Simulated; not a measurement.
# AgZnF3, r2SCAN: a self-consistent calculation at fixed positions

Program: an electronic-structure code (development build), plane waves with its own PAW datasets. The cell is a crystal's, with a point defect. It was generated, and needn't be a real material.

## Input

Lengths are in Å, energies in eV and positions fractional. Keys for the starting density, mixing and convergence are left out.

```yaml
crystal:
  lattice:
    - [3.897107, -0.024149, -0.161369]
    - [-0.024149, 3.875992, -0.073913]
    - [-0.161369, -0.073913, 3.815034]
  atoms:
    - { symbol: Ag, position: [0.537523, 0.468352, 0.538284] }
    - { symbol: Zn, position: [0.007628, 0.995789, 0.000937] }
    - { symbol: F, position: [0.489279, 0.509091, 0.930386] }
    - { symbol: F, position: [0.033868, 0.503028, 0.444794] }
    - { symbol: F, position: [0.502922, 0.023809, 0.551321] }
kpoints:
  mp_grid: { grid: [5, 5, 5], shift: [0.0, 0.0, 0.5] }
magnetization:
  spin_polarized: false
scf:
  occupations: { method: cold, width: 0.1148 }
  lower_state_search: "off"
hamiltonian:
  pseudopotentials: { kind: paw }
  xc: r2scan
basis:
  ecutwfc: 500
```

## Result

- Free energy: -13347.7710 eV per cell, -2669.5542 eV per atom (its zero depends on the PAW datasets)
- Energy extrapolated to zero smearing: -13347.7699 eV per cell
- Valence electrons: 52
- k-points at the start of the run: 63
- Spin: not polarised

Electrons near each atom are the smooth valence density's integral over a sphere (radii in Å: Ag 1.40, Zn 1.40, F 0.96). The spheres may overlap, only waves up to 11 Å⁻¹ are summed, and the values aren't ionic charges.

| Atom | Electrons |
|---|---|
| Ag 1 | 20.65 |
| Zn 2 | 10.81 |
| F 3 | 7.25 |
| F 4 | 6.82 |
| F 5 | 6.91 |

Long-wave Fourier components of the smooth valence density, as its integral over the cell times exp(-iG·r), in electrons:

| h k l | d, Å | Re | Im |
|---|---|---|---|
| 1 0 0 | 3.886 | -10.7 | 1.37 |
| 0 1 0 | 3.873 | -10.9 | -3.03 |
| 0 0 1 | 3.803 | -10.6 | 5.73 |
| 1 0 -1 | 2.840 | 15.8 | 6.01 |
| 0 1 -1 | 2.768 | 13.9 | 4.94 |
| 1 -1 0 | 2.764 | 13.5 | -4.55 |
| 1 1 0 | 2.723 | 14.6 | 1.48 |
| 0 1 1 | 2.662 | 14.9 | 1.77 |
| 1 0 1 | 2.611 | 13.1 | -10.3 |
| 1 1 -1 | 2.311 | 9.95 | -5.84 |
| 1 -1 -1 | 2.270 | 9.71 | -0.31 |
| 1 -1 1 | 2.203 | 12.0 | 7.55 |
| 1 1 1 | 2.129 | 9.90 | 2.66 |
| 2 0 0 | 1.943 | 24.7 | -5.48 |

This state isn't known to be the ground state.
